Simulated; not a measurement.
# IrRb2F6, PBE: a self-consistent calculation at fixed positions

Program: an electronic-structure code (development build), plane waves with its own PAW datasets. The cell matches entry 2216659 of the Crystallography Open Database, at 0.977 times its volume per atom.

## Input

Lengths are in Å, energies in eV and positions fractional. Keys for the starting density, mixing and convergence are left out.

```yaml
crystal:
  lattice:
    - [2.962616, 5.131402, 0.0]
    - [-2.962616, 5.131402, 0.0]
    - [0.0, 0.0, 4.756518]
  atoms:
    - { symbol: Ir, position: [0.0, 0.0, 0.5] }
    - { symbol: Rb, position: [0.6667, 0.6666, 0.20338] }
    - { symbol: Rb, position: [0.3333, 0.3334, 0.79662] }
    - { symbol: F, position: [0.15652, 0.15648, 0.2798] }
    - { symbol: F, position: [0.687, 0.15652, 0.2798] }
    - { symbol: F, position: [0.15648, 0.687, 0.2798] }
    - { symbol: F, position: [0.313, 0.84352, 0.7202] }
    - { symbol: F, position: [0.84352, 0.84348, 0.7202] }
    - { symbol: F, position: [0.84348, 0.313, 0.7202] }
kpoints:
  mp_grid: { grid: [4, 4, 4], shift: [0.0, 0.0, 0.5] }
magnetization:
  spin_polarized: false
scf:
  occupations: { method: fermi_dirac }
  lower_state_search: "off"
hamiltonian:
  pseudopotentials: { kind: paw }
  xc: pbe
basis:
  ecutwfc: 420
```

## Result

- Free energy: -23323.1420 eV per cell, -2591.4602 eV per atom (its zero depends on the PAW datasets)
- Energy extrapolated to zero smearing: -23323.0140 eV per cell
- Valence electrons: 77
- k-points at the start of the run: 20
- Spin: not polarised

Electrons near each atom are the smooth valence density's integral over a sphere (radii in Å: Ir 1.40, Rb 1.40, F 0.96). The spheres may overlap, only waves up to 11 Å⁻¹ are summed, and the values aren't ionic charges.

| Atom | Electrons |
|---|---|
| Ir 1 | 16.80 |
| Rb 2 | 7.46 |
| Rb 3 | 7.46 |
| F 4 | 6.73 |
| F 5 | 6.73 |
| F 6 | 6.74 |
| F 7 | 6.73 |
| F 8 | 6.73 |
| F 9 | 6.74 |

Long-wave Fourier components of the smooth valence density, as its integral over the cell times exp(-iG·r), in electrons:

| h k l | d, Å | Re | Im |
|---|---|---|---|
| 1 0 0 | 5.131 | 16.4 | 0.00 |
| 1 1 0 | 5.131 | 16.4 | 0.00 |
| 0 1 0 | 5.131 | 16.4 | 0.00 |
| 0 0 1 | 4.756 | -16.7 | 0.00 |
| 1 0 1 | 3.488 | -14.3 | 0.00 |
| 1 0 -1 | 3.488 | -13.6 | 0.00 |
| 1 1 1 | 3.488 | -13.6 | 0.00 |
| 1 1 -1 | 3.488 | -14.3 | 0.00 |
| 0 1 1 | 3.488 | -14.3 | 0.00 |
| 0 1 -1 | 3.488 | -13.6 | 0.00 |
| 2 1 0 | 2.963 | 7.33 | 0.01 |
| 1 2 0 | 2.963 | 7.33 | -0.01 |
| 1 -1 0 | 2.963 | 7.33 | -0.01 |
| 2 0 0 | 2.566 | -9.69 | 0.00 |

This state isn't known to be the ground state.
